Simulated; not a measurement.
# Cl6Ru2, HSE06: a self-consistent calculation at fixed positions

Program: an electronic-structure code (development build), plane waves with its own PAW datasets. The cell matches entry 1539543 of the Crystallography Open Database, at 1.029 times its volume per atom.

## Input

Lengths are in Å, energies in eV and positions fractional. Keys for the starting density, mixing and convergence are left out.

```yaml
crystal:
  lattice:
    - [6.183596, 0.0, 0.0]
    - [-3.091798, 5.355155, 0.0]
    - [0.0, 0.0, 5.70708]
  atoms:
    - { symbol: Cl, position: [0.31, 0.0, 0.25] }
    - { symbol: Cl, position: [0.31, 0.31, 0.75] }
    - { symbol: Cl, position: [0.0, 0.31, 0.25] }
    - { symbol: Cl, position: [0.69, 0.0, 0.75] }
    - { symbol: Cl, position: [0.69, 0.69, 0.25] }
    - { symbol: Cl, position: [0.0, 0.69, 0.75] }
    - { symbol: Ru, position: [0.0, 0.0, 0.0] }
    - { symbol: Ru, position: [0.0, 0.0, 0.5] }
kpoints:
  mp_grid: { grid: [2, 2, 2], shift: [0, 0, 0] }
magnetization:
  spin_polarized: false
scf:
  occupations: { method: fermi_dirac, width: 0.0144 }
hamiltonian:
  pseudopotentials: { kind: paw }
  xc: hse06
basis:
  ecutwfc: 420
```

## Result

The hybrid ran on the mesh above. Its free energy and density were then corrected to a 4×4×3 mesh, by adding the change that a PBE run showed between the two meshes.

- Free energy: -18246.2474 eV per cell, -2280.7809 eV per atom (its zero depends on the PAW datasets)
- Valence electrons: 74
- k-points at the start of the run: 4
- Spin: not polarised

Electrons near each atom are the smooth valence density's integral over a sphere (radii in Å: Cl 1.28, Ru 1.40). The spheres may overlap, only waves up to 11 Å⁻¹ are summed, and the values aren't ionic charges.

| Atom | Electrons |
|---|---|
| Cl 1 | 6.24 |
| Cl 2 | 6.24 |
| Cl 3 | 6.24 |
| Cl 4 | 6.24 |
| Cl 5 | 6.24 |
| Cl 6 | 6.24 |
| Ru 7 | 15.13 |
| Ru 8 | 15.13 |

Long-wave Fourier components of the smooth valence density, as the integral over the cell of the density times exp(-iG·r), in electrons:

| h k l | d, Å | Re | Im |
|---|---|---|---|
| 1 0 0 | 5.355 | 29.5 | 0.00 |
| 1 -1 0 | 5.355 | 29.5 | 0.00 |
| 0 1 0 | 5.355 | 29.5 | 0.00 |
| 2 -1 0 | 3.092 | 9.09 | 0.00 |
| 1 1 0 | 3.092 | 9.09 | 0.00 |
| 1 -2 0 | 3.092 | 9.09 | 0.00 |
| 0 0 2 | 2.853 | -1.23 | 0.00 |
| 1 1 1 | 2.719 | -15.0 | 0.00 |
| 1 1 -1 | 2.719 | 15.0 | 0.00 |
| 1 -2 1 | 2.719 | -15.0 | 0.00 |
| 1 -2 -1 | 2.719 | 15.0 | 0.00 |
| 2 -1 1 | 2.719 | 15.0 | 0.00 |
| 2 -1 -1 | 2.719 | -15.0 | 0.00 |
| 2 0 0 | 2.678 | 14.0 | 0.00 |

This state isn't known to be the ground state.
